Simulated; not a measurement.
# YNaSe2, B3LYP: a self-consistent calculation at fixed positions

Program: an electronic-structure code (development build), plane waves with its own PAW datasets. The cell is a known structure type with other elements put in, then strained and with its atoms displaced. It was generated, and needn't be a real material.

## Input

Lengths are in Å, energies in eV and positions fractional. Keys for the starting density, mixing and convergence are left out.

```yaml
crystal:
  lattice:
    - [4.127378, 0.012292, -0.014607]
    - [-2.053044, 3.527336, -0.066296]
    - [-2.084566, 1.029575, 6.988608]
  atoms:
    - { symbol: "Y", position: [0.518471, 0.524515, 0.515969] }
    - { symbol: Na, position: [0.026517, 0.020725, 0.995852] }
    - { symbol: Se, position: [0.230848, 0.76295, 0.75631] }
    - { symbol: Se, position: [0.768031, 0.26517, 0.260476] }
kpoints:
  mp_grid: { grid: [3, 3, 2], shift: [0, 0, 0] }
magnetization:
  spin_polarized: false
scf:
  occupations: { method: fermi_dirac }
hamiltonian:
  pseudopotentials: { kind: paw }
  xc: b3lyp
basis:
  ecutwfc: 420
```

## Result

The hybrid ran on the mesh above. Its free energy and density were then corrected to a 5×5×3 mesh, by adding the change that a BLYP run showed between the two meshes.

- Free energy: -16316.0450 eV per cell, -4079.0113 eV per atom (its zero depends on the PAW datasets)
- Valence electrons: 52
- k-points at the start of the run: 10
- Spin: not polarised

Electrons near each atom are the smooth valence density's integral over a sphere (radii in Å: Y 1.40, Na 1.40, Se 1.40). The spheres may overlap, only waves up to 11 Å⁻¹ are summed, and the values aren't ionic charges.

| Atom | Electrons |
|---|---|
| Y 1 | 8.70 |
| Na 2 | 8.28 |
| Se 3 | 15.18 |
| Se 4 | 15.12 |

Long-wave Fourier components of the smooth valence density, as the integral over the cell of the density times exp(-iG·r), in electrons:

| h k l | d, Å | Re | Im |
|---|---|---|---|
| 0 0 1 | 7.001 | -1.21 | 1.12 |
| 1 0 0 | 3.506 | 3.77 | -0.47 |
| 0 1 0 | 3.506 | 0.83 | 0.05 |
| 0 0 2 | 3.501 | -11.0 | 1.70 |
| 1 -1 -1 | 3.496 | -1.27 | -1.60 |
| 1 0 -1 | 3.410 | -10.8 | -2.78 |
| 1 -1 0 | 3.382 | -10.6 | -2.19 |
| 0 1 1 | 3.306 | -10.6 | 1.11 |
| 0 1 -1 | 2.988 | 33.6 | -2.09 |
| 1 -1 -2 | 2.924 | 32.5 | 4.84 |
| 1 0 1 | 2.918 | 32.7 | -3.04 |
| 1 0 -2 | 2.758 | -0.22 | -1.98 |
| 1 -1 1 | 2.733 | 4.34 | 0.32 |
| 0 1 2 | 2.650 | 2.81 | 0.92 |

This state isn't known to be the ground state.
